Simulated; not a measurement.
# Pd4Be4, a composed functional: a self-consistent calculation at fixed positions

Program: an electronic-structure code (development build), plane waves with its own PAW datasets. The cell is a known structure type with other elements put in, at an estimated volume. It was generated, and needn't be a real material.

## Input

Lengths are in Å, energies in eV and positions fractional. Keys for the starting density, mixing and convergence are left out.

```yaml
crystal:
  lattice:
    - [4.365172, 0.0, 0.0]
    - [0.0, 4.365172, 0.0]
    - [0.0, 0.0, 4.365172]
  atoms:
    - { symbol: Pd, position: [0.15, 0.15, 0.15] }
    - { symbol: Pd, position: [0.35, 0.85, 0.65] }
    - { symbol: Pd, position: [0.65, 0.35, 0.85] }
    - { symbol: Pd, position: [0.85, 0.65, 0.35] }
    - { symbol: Be, position: [0.844, 0.844, 0.844] }
    - { symbol: Be, position: [0.656, 0.156, 0.344] }
    - { symbol: Be, position: [0.344, 0.656, 0.156] }
    - { symbol: Be, position: [0.156, 0.344, 0.656] }
kpoints:
  mp_grid: { grid: [4, 4, 4], shift: [0.0, 0.0, 0.0] }
magnetization:
  spin_polarized: false
scf:
  occupations: { method: fermi_dirac }
  lower_state_search: "off"
hamiltonian:
  pseudopotentials: { kind: paw }
  xc: { exchange: r2scan, correlation: pbesol }
basis:
  ecutwfc: 500
```

## Result

- Free energy: -28353.5392 eV per cell, -3544.1924 eV per atom (its zero depends on the PAW datasets)
- Energy extrapolated to zero smearing: -28353.4968 eV per cell
- Valence electrons: 80
- k-points at the start of the run: 11
- Spin: not polarised

Electrons near each atom are the smooth valence density's integral over a sphere (radii in Å: Pd 1.40, Be 1.31). The spheres may overlap, only waves up to 11 Å⁻¹ are summed, and the values aren't ionic charges.

| Atom | Electrons |
|---|---|
| Pd 1 | 17.85 |
| Pd 2 | 17.85 |
| Pd 3 | 17.85 |
| Pd 4 | 17.85 |
| Be 5 | 2.47 |
| Be 6 | 2.47 |
| Be 7 | 2.47 |
| Be 8 | 2.47 |

Long-wave Fourier components of the smooth valence density, as the integral over the cell of the density times exp(-iG·r), in electrons:

| h k l | d, Å | Re | Im |
|---|---|---|---|
| 0 1 1 | 3.087 | 0.00 | -21.5 |
| 0 1 -1 | 3.087 | 0.00 | -21.5 |
| 1 0 1 | 3.087 | 0.00 | -21.5 |
| 1 0 -1 | 3.087 | 0.00 | 21.5 |
| 1 1 0 | 3.087 | 0.00 | -21.5 |
| 1 -1 0 | 3.087 | 0.00 | -21.5 |
| 1 1 1 | 2.520 | 8.31 | 20.3 |
| 1 1 -1 | 2.520 | 8.31 | -20.3 |
| 1 -1 1 | 2.520 | 8.31 | -20.3 |
| 1 -1 -1 | 2.520 | 8.31 | 20.3 |
| 0 0 2 | 2.183 | -10.5 | 0.00 |
| 0 2 0 | 2.183 | -10.5 | 0.00 |
| 2 0 0 | 2.183 | -10.5 | 0.00 |
| 0 1 2 | 1.952 | 0.00 | -15.9 |

This state isn't known to be the ground state.
